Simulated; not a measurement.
# S2As2Tl2, r2SCAN: a self-consistent calculation at fixed positions

Program: an electronic-structure code (development build), plane waves with its own PAW datasets. The cell is a known structure type with other elements put in, then strained and with its atoms displaced. It was generated, and needn't be a real material.

## Input

Lengths are in Å, energies in eV and positions fractional. Keys for the starting density, mixing and convergence are left out.

```yaml
crystal:
  lattice:
    - [4.09054, -0.018155, 0.101162]
    - [-0.018155, 4.009595, -0.06392]
    - [0.181021, -0.114378, 7.05619]
  atoms:
    - { symbol: S, position: [0.237332, 0.252959, 0.648022] }
    - { symbol: S, position: [0.747143, 0.730676, 0.340302] }
    - { symbol: As, position: [0.753886, 0.249091, 0.01233] }
    - { symbol: As, position: [0.22322, 0.756312, 0.006187] }
    - { symbol: Tl, position: [0.264275, 0.29122, 0.228364] }
    - { symbol: Tl, position: [0.769657, 0.820206, 0.781712] }
kpoints:
  mp_grid: { grid: [5, 5, 3], shift: [0.5, 0.0, 0.0] }
magnetization:
  spin_polarized: false
scf:
  occupations: { method: fermi_dirac }
  lower_state_search: "off"
hamiltonian:
  pseudopotentials: { kind: paw }
  xc: r2scan
basis:
  ecutwfc: 500
```

## Result

- Free energy: -34451.1016 eV per cell, -5741.8503 eV per atom (its zero depends on the PAW datasets)
- Energy extrapolated to zero smearing: -34451.0489 eV per cell
- Valence electrons: 68
- k-points at the start of the run: 38
- Spin: not polarised

Electrons near each atom are the smooth valence density's integral over a sphere (radii in Å: S 1.32, As 1.40, Tl 1.40). The spheres may overlap, only waves up to 11 Å⁻¹ are summed, and the values aren't ionic charges.

| Atom | Electrons |
|---|---|
| S 1 | 5.14 |
| S 2 | 5.17 |
| As 3 | 14.41 |
| As 4 | 14.29 |
| Tl 5 | 11.57 |
| Tl 6 | 11.56 |

Long-wave Fourier components of the smooth valence density, as its integral over the cell times exp(-iG·r), in electrons:

| h k l | d, Å | Re | Im |
|---|---|---|---|
| 0 0 1 | 7.047 | 25.2 | -1.92 |
| 1 0 0 | 4.087 | 2.80 | 0.14 |
| 0 1 0 | 4.008 | 1.50 | -0.61 |
| 1 0 1 | 3.615 | -7.89 | 2.72 |
| 0 1 -1 | 3.533 | 10.9 | -5.04 |
| 0 0 2 | 3.523 | 4.47 | -1.80 |
| 1 0 -1 | 3.461 | 11.8 | -1.00 |
| 0 1 1 | 3.437 | -8.48 | 6.12 |
| 1 -1 0 | 2.873 | -1.80 | 1.42 |
| 1 1 0 | 2.850 | 2.96 | 6.29 |
| 1 0 2 | 2.737 | -5.88 | 0.13 |
| 1 -1 1 | 2.716 | -20.1 | -0.42 |
| 0 1 -2 | 2.689 | 8.05 | -0.81 |
| 1 1 1 | 2.654 | 17.5 | 1.82 |

This state isn't known to be the ground state.
